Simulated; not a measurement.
# O6La2Mo, a composed functional: a self-consistent calculation at fixed positions

Program: an electronic-structure code (development build), plane waves with its own PAW datasets. The cell matches entry 1539106 of the Crystallography Open Database, at 1.033 times its volume per atom.

## Input

Lengths are in Å, energies in eV and positions fractional. Keys for the starting density, mixing and convergence are left out.

```yaml
crystal:
  lattice:
    - [0.0, 4.133004, 0.0]
    - [4.133004, 0.0, 0.0]
    - [2.066502, 2.066502, -8.081039]
  atoms:
    - { symbol: O, position: [0.31, 0.31, 0.88] }
    - { symbol: O, position: [0.69, 0.19, 0.12] }
    - { symbol: O, position: [0.81, 0.81, 0.88] }
    - { symbol: O, position: [0.19, 0.69, 0.12] }
    - { symbol: O, position: [0.75, 0.25, 0.5] }
    - { symbol: O, position: [0.25, 0.75, 0.5] }
    - { symbol: La, position: [0.174, 0.174, 0.652] }
    - { symbol: La, position: [0.826, 0.826, 0.348] }
    - { symbol: Mo, position: [0.5, 0.5, 0.0] }
kpoints:
  mp_grid: { grid: [3, 3, 1], shift: [0, 0, 0] }
magnetization:
  spin_polarized: false
scf:
  occupations: { method: fermi_dirac }
hamiltonian:
  pseudopotentials: { kind: paw }
  xc: { exchange: pbe, correlation: pbe, exx: { coeff: 0.245 } }
basis:
  ecutwfc: 420
```

## Result

The hybrid ran on the mesh above. Its free energy and density were then corrected to a 5×5×3 mesh, by adding the change that a PBE run showed between the two meshes.

- Free energy: -20878.5786 eV per cell, -2319.8421 eV per atom (its zero depends on the PAW datasets)
- Valence electrons: 72
- k-points at the start of the run: 4
- Spin: not polarised

Electrons near each atom are the smooth valence density's integral over a sphere (radii in Å: O 0.95, La 1.40, Mo 1.40). The spheres may overlap, only waves up to 11 Å⁻¹ are summed, and the values aren't ionic charges.

| Atom | Electrons |
|---|---|
| O 1 | 5.82 |
| O 2 | 5.82 |
| O 3 | 5.82 |
| O 4 | 5.82 |
| O 5 | 5.74 |
| O 6 | 5.74 |
| La 7 | 8.26 |
| La 8 | 8.26 |
| Mo 9 | 14.56 |

Long-wave Fourier components of the smooth valence density, as its integral over the cell times exp(-iG·r), in electrons:

| h k l | d, Å | Re | Im |
|---|---|---|---|
| 0 0 1 | 8.081 | 7.01 | 0.00 |
| 0 0 2 | 4.040 | 17.6 | 0.00 |
| 0 1 0 | 4.004 | -3.93 | 0.00 |
| 0 1 1 | 4.004 | -3.93 | 0.00 |
| 1 0 0 | 4.004 | -3.93 | 0.00 |
| 1 0 1 | 4.004 | -3.93 | 0.00 |
| 0 1 2 | 3.279 | -17.3 | 0.00 |
| 0 1 -1 | 3.279 | -17.3 | 0.00 |
| 1 0 2 | 3.279 | -17.3 | 0.00 |
| 1 0 -1 | 3.279 | -17.3 | 0.00 |
| 1 1 1 | 2.922 | 5.89 | 0.00 |
| 1 -1 0 | 2.922 | 5.89 | 0.00 |
| 1 1 0 | 2.748 | 11.5 | 11.8 |
| 1 1 2 | 2.748 | 11.5 | -11.8 |

This state isn't known to be the ground state.
